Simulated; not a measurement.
# S2Sb2Zr2, PBE: a self-consistent calculation at fixed positions

Program: an electronic-structure code (development build), plane waves with its own PAW datasets. The cell is a known structure type with other elements put in, then strained and with its atoms displaced. It was generated, and needn't be a real material.

## Input

Lengths are in Å, energies in eV and positions fractional. Keys for the starting density, mixing and convergence are left out.

```yaml
crystal:
  lattice:
    - [3.773355, -0.017441, -0.008058]
    - [-0.017441, 3.703098, 0.03914]
    - [-0.018314, 0.08896, 8.710328]
  atoms:
    - { symbol: S, position: [0.986531, 0.504017, 0.632458] }
    - { symbol: S, position: [0.509541, 0.966705, 0.368651] }
    - { symbol: Sb, position: [0.981377, 0.990923, 0.001352] }
    - { symbol: Sb, position: [0.46302, 0.493039, 0.007007] }
    - { symbol: Zr, position: [0.98653, 0.538191, 0.263321] }
    - { symbol: Zr, position: [0.500512, 0.988102, 0.732257] }
kpoints:
  mp_grid: { grid: [5, 5, 2], shift: [0.0, 0.0, 0.0] }
magnetization:
  spin_polarized: false
scf:
  occupations: { method: methfessel_paxton, width: 0.0509 }
  lower_state_search: "off"
hamiltonian:
  pseudopotentials: { kind: paw }
  xc: pbe
basis:
  ecutwfc: 420
```

## Result

- Free energy: -23143.5331 eV per cell, -3857.2555 eV per atom (its zero depends on the PAW datasets)
- Energy extrapolated to zero smearing: -23143.5328 eV per cell
- Valence electrons: 66
- k-points at the start of the run: 26
- Spin: not polarised

Electrons near each atom are the smooth valence density's integral over a sphere (radii in Å: S 1.32, Sb 1.40, Zr 1.40). The spheres may overlap, only waves up to 11 Å⁻¹ are summed, and the values aren't ionic charges.

| Atom | Electrons |
|---|---|
| S 1 | 5.33 |
| S 2 | 5.34 |
| Sb 3 | 13.69 |
| Sb 4 | 13.68 |
| Zr 5 | 10.04 |
| Zr 6 | 9.94 |

Long-wave Fourier components of the smooth valence density, as its integral over the cell times exp(-iG·r), in electrons:

| h k l | d, Å | Re | Im |
|---|---|---|---|
| 0 0 1 | 8.709 | 18.3 | -0.74 |
| 0 0 2 | 4.354 | 5.74 | -1.64 |
| 1 0 0 | 3.773 | 0.19 | 0.02 |
| 0 1 0 | 3.702 | 0.09 | 3.31 |
| 1 0 -1 | 3.467 | 0.02 | 6.95 |
| 1 0 1 | 3.457 | 0.82 | -9.93 |
| 0 1 1 | 3.433 | 1.40 | 8.35 |
| 0 1 -1 | 3.382 | -1.71 | -9.38 |
| 0 0 3 | 2.903 | 24.1 | -1.27 |
| 1 0 -2 | 2.857 | 0.29 | 0.77 |
| 0 1 2 | 2.850 | -0.61 | 1.71 |
| 1 0 2 | 2.846 | -0.06 | -3.71 |
| 0 1 -2 | 2.792 | 0.56 | -4.88 |
| 1 -1 0 | 2.655 | 2.05 | 1.08 |

This state isn't known to be the ground state.
